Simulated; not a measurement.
# P8Pa6, a composed functional: a self-consistent calculation at fixed positions

Program: an electronic-structure code (development build), plane waves with its own PAW datasets. The cell matches entry 1539336 of the Crystallography Open Database, at 0.977 times its volume per atom.

## Input

Lengths are in Å, energies in eV and positions fractional. Keys for the starting density, mixing and convergence are left out.

```yaml
crystal:
  lattice:
    - [-4.089714, 4.089714, 4.089714]
    - [4.089714, -4.089714, 4.089714]
    - [4.089714, 4.089714, -4.089714]
  atoms:
    - { symbol: P, position: [0.166, 0.166, 0.166] }
    - { symbol: P, position: [0.834, 0.5, 0.0] }
    - { symbol: P, position: [0.5, 0.0, 0.334] }
    - { symbol: P, position: [0.0, 0.834, 0.5] }
    - { symbol: P, position: [0.334, 0.5, 0.0] }
    - { symbol: P, position: [0.666, 0.666, 0.666] }
    - { symbol: P, position: [0.0, 0.334, 0.5] }
    - { symbol: P, position: [0.5, 0.0, 0.834] }
    - { symbol: Pa, position: [0.25, 0.625, 0.375] }
    - { symbol: Pa, position: [0.375, 0.25, 0.625] }
    - { symbol: Pa, position: [0.75, 0.875, 0.125] }
    - { symbol: Pa, position: [0.125, 0.75, 0.875] }
    - { symbol: Pa, position: [0.625, 0.375, 0.25] }
    - { symbol: Pa, position: [0.875, 0.125, 0.75] }
kpoints:
  mp_grid: { grid: [3, 3, 3], shift: [0.5, 0.5, 0.5] }
magnetization:
  spin_polarized: false
scf:
  occupations: { method: gaussian, width: 0.0119 }
  lower_state_search: "off"
hamiltonian:
  pseudopotentials: { kind: paw }
  xc: { exchange: r2scan, correlation: pbe }
basis:
  ecutwfc: 500
```

## Result

- Free energy: -88025.2936 eV per cell, -6287.5210 eV per atom (its zero depends on the PAW datasets)
- Energy extrapolated to zero smearing: -88025.2921 eV per cell
- Valence electrons: 118
- k-points at the start of the run: 4
- Spin: not polarised

Electrons near each atom are the smooth valence density's integral over a sphere (radii in Å: P 1.39, Pa 1.40). The spheres may overlap, only waves up to 11 Å⁻¹ are summed, and the values aren't ionic charges.

| Atom | Electrons |
|---|---|
| P 1 | 4.91 |
| P 2 | 4.91 |
| P 3 | 4.91 |
| P 4 | 4.91 |
| P 5 | 4.91 |
| P 6 | 4.91 |
| P 7 | 4.91 |
| P 8 | 4.91 |
| Pa 9 | 9.74 |
| Pa 10 | 9.74 |
| Pa 11 | 9.74 |
| Pa 12 | 9.74 |
| Pa 13 | 9.74 |
| Pa 14 | 9.74 |

Long-wave Fourier components of the smooth valence density, as the integral over the cell of the density times exp(-iG·r), in electrons:

| h k l | d, Å | Re | Im |
|---|---|---|---|
| 0 1 1 | 3.339 | 4.31 | 11.7 |
| 0 1 -2 | 3.339 | 4.31 | 11.7 |
| 0 2 -1 | 3.339 | -4.31 | 11.7 |
| 1 0 1 | 3.339 | 4.31 | 11.7 |
| 1 0 -2 | 3.339 | -4.31 | -11.7 |
| 1 1 0 | 3.339 | 4.31 | 11.7 |
| 1 1 -2 | 3.339 | -4.31 | -11.7 |
| 1 -2 0 | 3.339 | 4.31 | 11.7 |
| 1 -2 1 | 3.339 | -4.31 | -11.7 |
| 2 0 -1 | 3.339 | 4.31 | -11.7 |
| 2 -1 0 | 3.339 | -4.31 | 11.7 |
| 2 -1 -1 | 3.339 | -4.31 | 11.7 |
| 0 0 2 | 2.892 | -5.07 | 0.00 |
| 0 2 0 | 2.892 | -5.07 | 0.00 |

This state isn't known to be the ground state.
